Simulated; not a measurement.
# In4Au2Ti2, a composed functional: a self-consistent calculation at fixed positions

Program: an electronic-structure code (development build), plane waves with its own PAW datasets. The cell is a known structure type with other elements put in, at an estimated volume. It was generated, and needn't be a real material.

## Input

Lengths are in Å, energies in eV and positions fractional. Keys for the starting density, mixing and convergence are left out.

```yaml
crystal:
  lattice:
    - [4.39095, 0.0, 0.0]
    - [2.195475, -5.184999, 0.0]
    - [0.0, 0.0, -7.068107]
  atoms:
    - { symbol: In, position: [0.36364, 0.27272, 0.94763] }
    - { symbol: In, position: [0.63636, 0.72728, 0.44763] }
    - { symbol: In, position: [0.63636, 0.72728, 0.05237] }
    - { symbol: In, position: [0.36364, 0.27272, 0.55237] }
    - { symbol: Au, position: [0.78946, 0.42108, 0.75] }
    - { symbol: Au, position: [0.21054, 0.57892, 0.25] }
    - { symbol: Ti, position: [0.07593, 0.84814, 0.75] }
    - { symbol: Ti, position: [0.92407, 0.15186, 0.25] }
kpoints:
  mp_grid: { grid: [3, 2, 2], shift: [0, 0, 0] }
magnetization:
  spin_polarized: false
scf:
  occupations: { method: fermi_dirac }
hamiltonian:
  pseudopotentials: { kind: paw }
  xc:
    exchange: pbe
    correlation: pbe
    exx: [{ coeff: 0.299, omega: 0.921 }, { coeff: 0.105 }]
basis:
  ecutwfc: 420
```

## Result

The hybrid ran on the mesh above. Its free energy and density were then corrected to a 5×4×3 mesh, by adding the change that a PBE run showed between the two meshes.

- Free energy: -53708.5317 eV per cell, -6713.5665 eV per atom (its zero depends on the PAW datasets)
- Valence electrons: 114
- k-points at the start of the run: 8
- Spin: not polarised

Electrons near each atom are the smooth valence density's integral over a sphere (radii in Å: In 1.40, Au 1.40, Ti 1.40). The spheres may overlap, only waves up to 11 Å⁻¹ are summed, and the values aren't ionic charges.

| Atom | Electrons |
|---|---|
| In 1 | 11.66 |
| In 2 | 11.66 |
| In 3 | 11.66 |
| In 4 | 11.66 |
| Au 5 | 18.13 |
| Au 6 | 18.13 |
| Ti 7 | 10.47 |
| Ti 8 | 10.47 |

Long-wave Fourier components of the smooth valence density, as its integral over the cell times exp(-iG·r), in electrons:

| h k l | d, Å | Re | Im |
|---|---|---|---|
| 0 1 0 | 5.185 | -22.7 | 0.00 |
| 0 1 1 | 4.181 | 11.6 | 0.00 |
| 0 1 -1 | 4.181 | -11.6 | 0.00 |
| 1 0 0 | 4.043 | -1.90 | 0.00 |
| 1 1 0 | 4.043 | -1.90 | 0.00 |
| 0 0 2 | 3.534 | -15.5 | 0.00 |
| 1 0 1 | 3.510 | -10.0 | 0.00 |
| 1 0 -1 | 3.510 | 10.0 | 0.00 |
| 1 1 1 | 3.510 | 9.98 | 0.00 |
| 1 1 -1 | 3.510 | -9.98 | 0.00 |
| 0 1 2 | 2.920 | 8.78 | 0.00 |
| 0 1 -2 | 2.920 | 8.78 | 0.00 |
| 1 2 0 | 2.716 | 10.7 | 0.00 |
| 1 -1 0 | 2.716 | 10.7 | 0.00 |

This state isn't known to be the ground state.
